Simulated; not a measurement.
# As2I2Na2, PBE: a self-consistent calculation at fixed positions

Program: an electronic-structure code (development build), plane waves with its own PAW datasets. The cell is a known structure type with other elements put in, at an estimated volume. It was generated, and needn't be a real material.

## Input

Lengths are in Å, energies in eV and positions fractional. Keys for the starting density, mixing and convergence are left out.

```yaml
crystal:
  lattice:
    - [4.819805, 0.0, 0.0]
    - [0.0, 4.819805, 0.0]
    - [0.0, 0.0, 8.109786]
  atoms:
    - { symbol: As, position: [0.0, 0.5, 0.213] }
    - { symbol: As, position: [0.5, 0.0, 0.787] }
    - { symbol: I, position: [0.0, 0.0, 0.0] }
    - { symbol: I, position: [0.5, 0.5, 0.0] }
    - { symbol: Na, position: [0.0, 0.5, 0.64] }
    - { symbol: Na, position: [0.5, 0.0, 0.36] }
kpoints:
  mp_grid: { grid: [4, 4, 3], shift: [0.5, 0.5, 0.5] }
magnetization:
  spin_polarized: false
scf:
  occupations: { method: fermi_dirac }
  lower_state_search: "off"
hamiltonian:
  pseudopotentials: { kind: paw }
  xc: pbe
basis:
  ecutwfc: 420
```

## Result

- Free energy: -27708.3178 eV per cell, -4618.0530 eV per atom (its zero depends on the PAW datasets)
- Energy extrapolated to zero smearing: -27708.2198 eV per cell
- Valence electrons: 82
- k-points at the start of the run: 6
- Spin: not polarised

Electrons near each atom are the smooth valence density's integral over a sphere (radii in Å: As 1.40, I 1.40, Na 1.40). The spheres may overlap, only waves up to 11 Å⁻¹ are summed, and the values aren't ionic charges.

| Atom | Electrons |
|---|---|
| As 1 | 13.73 |
| As 2 | 13.73 |
| I 3 | 15.05 |
| I 4 | 15.05 |
| Na 5 | 8.15 |
| Na 6 | 8.15 |

Long-wave Fourier components of the smooth valence density, as its integral over the cell times exp(-iG·r), in electrons:

| h k l | d, Å | Re | Im |
|---|---|---|---|
| 0 0 1 | 8.110 | 27.0 | 0.00 |
| 0 1 1 | 4.143 | 0.00 | 11.8 |
| 0 1 -1 | 4.143 | 0.00 | -11.8 |
| 1 0 1 | 4.143 | 0.00 | -11.8 |
| 1 0 -1 | 4.143 | 0.00 | 11.8 |
| 0 0 2 | 4.055 | 1.15 | 0.00 |
| 1 1 0 | 3.408 | -13.2 | 0.00 |
| 1 -1 0 | 3.408 | -13.2 | 0.00 |
| 1 1 1 | 3.142 | 24.8 | 0.00 |
| 1 1 -1 | 3.142 | 24.8 | 0.00 |
| 1 -1 1 | 3.142 | 24.8 | 0.00 |
| 1 -1 -1 | 3.142 | 24.8 | 0.00 |
| 0 1 2 | 3.103 | 0.00 | 22.3 |
| 0 1 -2 | 3.103 | 0.00 | -22.3 |

This state isn't known to be the ground state.
